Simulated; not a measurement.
# Sc4Si2Zn10, r2SCAN: a self-consistent calculation at fixed positions

Program: an electronic-structure code (development build), plane waves with its own PAW datasets. The cell is a known structure type with other elements put in, then strained and with its atoms displaced. It was generated, and needn't be a real material.

## Input

Lengths are in Å, energies in eV and positions fractional. Keys for the starting density, mixing and convergence are left out.

```yaml
crystal:
  lattice:
    - [4.138457, -0.014399, -0.011914]
    - [2.095943, -7.592279, -0.067113]
    - [0.024275, -0.067165, -8.305886]
  atoms:
    - { symbol: Sc, position: [0.77707, 0.396785, 0.760892] }
    - { symbol: Sc, position: [0.225919, 0.611558, 0.255256] }
    - { symbol: Sc, position: [0.033152, 0.98935, 0.007775] }
    - { symbol: Sc, position: [0.990455, 0.956225, 0.472267] }
    - { symbol: Si, position: [0.418577, 0.094816, 0.711122] }
    - { symbol: Si, position: [0.50854, 0.892239, 0.254748] }
    - { symbol: Zn, position: [0.262577, 0.601291, 0.892296] }
    - { symbol: Zn, position: [0.798511, 0.397941, 0.396963] }
    - { symbol: Zn, position: [0.82259, 0.347679, 0.123049] }
    - { symbol: Zn, position: [0.137705, 0.650128, 0.614901] }
    - { symbol: Zn, position: [0.346479, 0.298532, 0.999984] }
    - { symbol: Zn, position: [0.640028, 0.631255, 0.492231] }
    - { symbol: Zn, position: [0.639991, 0.679145, 0.034476] }
    - { symbol: Zn, position: [0.362098, 0.277663, 0.519169] }
    - { symbol: Zn, position: [0.575347, 0.823478, 0.723458] }
    - { symbol: Zn, position: [0.42421, 0.220701, 0.239933] }
kpoints:
  mp_grid: { grid: [5, 3, 2], shift: [0.5, 0.5, 0.0] }
magnetization:
  spin_polarized: false
scf:
  occupations: { method: fermi_dirac }
  lower_state_search: "off"
hamiltonian:
  pseudopotentials: { kind: paw }
  xc: r2scan
basis:
  ecutwfc: 500
```

## Result

- Free energy: -43098.5793 eV per cell, -2693.6612 eV per atom (its zero depends on the PAW datasets)
- Energy extrapolated to zero smearing: -43098.4693 eV per cell
- Valence electrons: 172
- k-points at the start of the run: 16
- Spin: not polarised

Electrons near each atom are the smooth valence density's integral over a sphere (radii in Å: Sc 1.40, Si 1.40, Zn 1.40). The spheres may overlap, only waves up to 11 Å⁻¹ are summed, and the values aren't ionic charges.

| Atom | Electrons |
|---|---|
| Sc 1 | 9.49 |
| Sc 2 | 9.58 |
| Sc 3 | 9.30 |
| Sc 4 | 9.50 |
| Si 5 | 3.72 |
| Si 6 | 3.44 |
| Zn 7 | 11.72 |
| Zn 8 | 12.04 |
| Zn 9 | 11.79 |
| Zn 10 | 11.74 |
| Zn 11 | 11.84 |
| Zn 12 | 12.15 |
| Zn 13 | 11.65 |
| Zn 14 | 11.74 |
| Zn 15 | 11.72 |
| Zn 16 | 11.87 |

Long-wave Fourier components of the smooth valence density, as its integral over the cell times exp(-iG·r), in electrons:

| h k l | d, Å | Re | Im |
|---|---|---|---|
| 0 0 1 | 8.305 | -2.38 | -4.28 |
| 0 1 0 | 7.584 | -32.6 | -0.53 |
| 0 1 1 | 5.646 | -20.1 | -3.57 |
| 0 1 -1 | 5.556 | 21.3 | -6.81 |
| 0 0 2 | 4.152 | 20.8 | -7.82 |
| 1 1 0 | 3.999 | 4.27 | -2.12 |
| 1 0 0 | 3.985 | -14.7 | -1.64 |
| 0 2 0 | 3.792 | -20.5 | 0.75 |
| 0 1 2 | 3.667 | -0.73 | -3.91 |
| 0 1 -2 | 3.618 | -3.11 | 4.04 |
| 1 1 1 | 3.617 | 3.40 | -5.13 |
| 1 0 1 | 3.595 | 0.23 | -7.06 |
| 1 0 -1 | 3.591 | -4.93 | -4.47 |
| 1 1 -1 | 3.590 | 3.25 | 1.89 |

This state isn't known to be the ground state.
